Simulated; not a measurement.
# Rh2Be6Cd3Nb, a composed functional: a self-consistent calculation at fixed positions

Program: an electronic-structure code (development build), plane waves with its own PAW datasets. The cell is a stack of two films. It was generated, and needn't be a real material.

## Input

Lengths are in Å, energies in eV and positions fractional. Keys for the starting density, mixing and convergence are left out.

```yaml
crystal:
  lattice:
    - [4.235812, 0.001725, 0.001394]
    - [0.001725, 4.234773, 0.003057]
    - [0.002936, 0.00644, 8.924727]
  atoms:
    - { symbol: Rh, position: [0.990589, 0.871664, 0.095767] }
    - { symbol: Rh, position: [0.493696, 0.346256, 0.334033] }
    - { symbol: Be, position: [0.438266, 0.067631, 0.057334] }
    - { symbol: Be, position: [0.988677, 0.3453, 0.42996] }
    - { symbol: Be, position: [0.452505, 0.617889, 0.072247] }
    - { symbol: Be, position: [0.983511, 0.33496, 0.186721] }
    - { symbol: Be, position: [0.726854, 0.861122, 0.318861] }
    - { symbol: Be, position: [0.233424, 0.865213, 0.314054] }
    - { symbol: Cd, position: [0.876284, 0.096922, 0.85379] }
    - { symbol: Cd, position: [0.307626, 0.660572, 0.842732] }
    - { symbol: Cd, position: [0.373576, 0.10162, 0.645116] }
    - { symbol: Nb, position: [0.860488, 0.624901, 0.612171] }
kpoints:
  mp_grid: { grid: [4, 4, 2], shift: [0.0, 0.0, 0.5] }
magnetization:
  spin_polarized: false
scf:
  occupations: { method: gaussian, width: 0.1576 }
  lower_state_search: "off"
hamiltonian:
  pseudopotentials: { kind: paw }
  xc: { exchange: r2scan, correlation: pbesol }
basis:
  ecutwfc: 500
```

## Result

- Free energy: -42806.1832 eV per cell, -3567.1819 eV per atom (its zero depends on the PAW datasets)
- Energy extrapolated to zero smearing: -42806.1488 eV per cell
- Valence electrons: 119
- k-points at the start of the run: 16
- Spin: not polarised

Electrons near each atom are the smooth valence density's integral over a sphere (radii in Å: Rh 1.40, Be 1.31, Cd 1.40, Nb 1.40). The spheres may overlap, only waves up to 11 Å⁻¹ are summed, and the values aren't ionic charges.

| Atom | Electrons |
|---|---|
| Rh 1 | 16.92 |
| Rh 2 | 16.51 |
| Be 3 | 2.34 |
| Be 4 | 2.51 |
| Be 5 | 2.38 |
| Be 6 | 2.21 |
| Be 7 | 2.25 |
| Be 8 | 2.24 |
| Cd 9 | 19.09 |
| Cd 10 | 19.16 |
| Cd 11 | 18.99 |
| Nb 12 | 11.33 |

Long-wave Fourier components of the smooth valence density, as its integral over the cell times exp(-iG·r), in electrons:

| h k l | d, Å | Re | Im |
|---|---|---|---|
| 0 0 1 | 8.925 | 7.24 | 23.7 |
| 0 0 2 | 4.462 | -15.2 | 4.92 |
| 1 0 0 | 4.236 | 0.46 | -8.55 |
| 0 1 0 | 4.235 | 13.2 | 0.07 |
| 0 1 1 | 3.828 | 7.20 | 25.7 |
| 1 0 1 | 3.828 | 28.6 | 3.01 |
| 1 0 -1 | 3.826 | 13.1 | -1.86 |
| 0 1 -1 | 3.824 | 15.1 | 5.99 |
| 0 1 2 | 3.074 | 10.2 | -6.68 |
| 1 0 2 | 3.073 | 9.84 | -3.09 |
| 1 0 -2 | 3.071 | 12.1 | 15.0 |
| 0 1 -2 | 3.070 | -6.91 | 20.8 |
| 1 1 0 | 2.996 | 18.6 | 18.1 |
| 1 -1 0 | 2.994 | 6.53 | -10.9 |

This state isn't known to be the ground state.
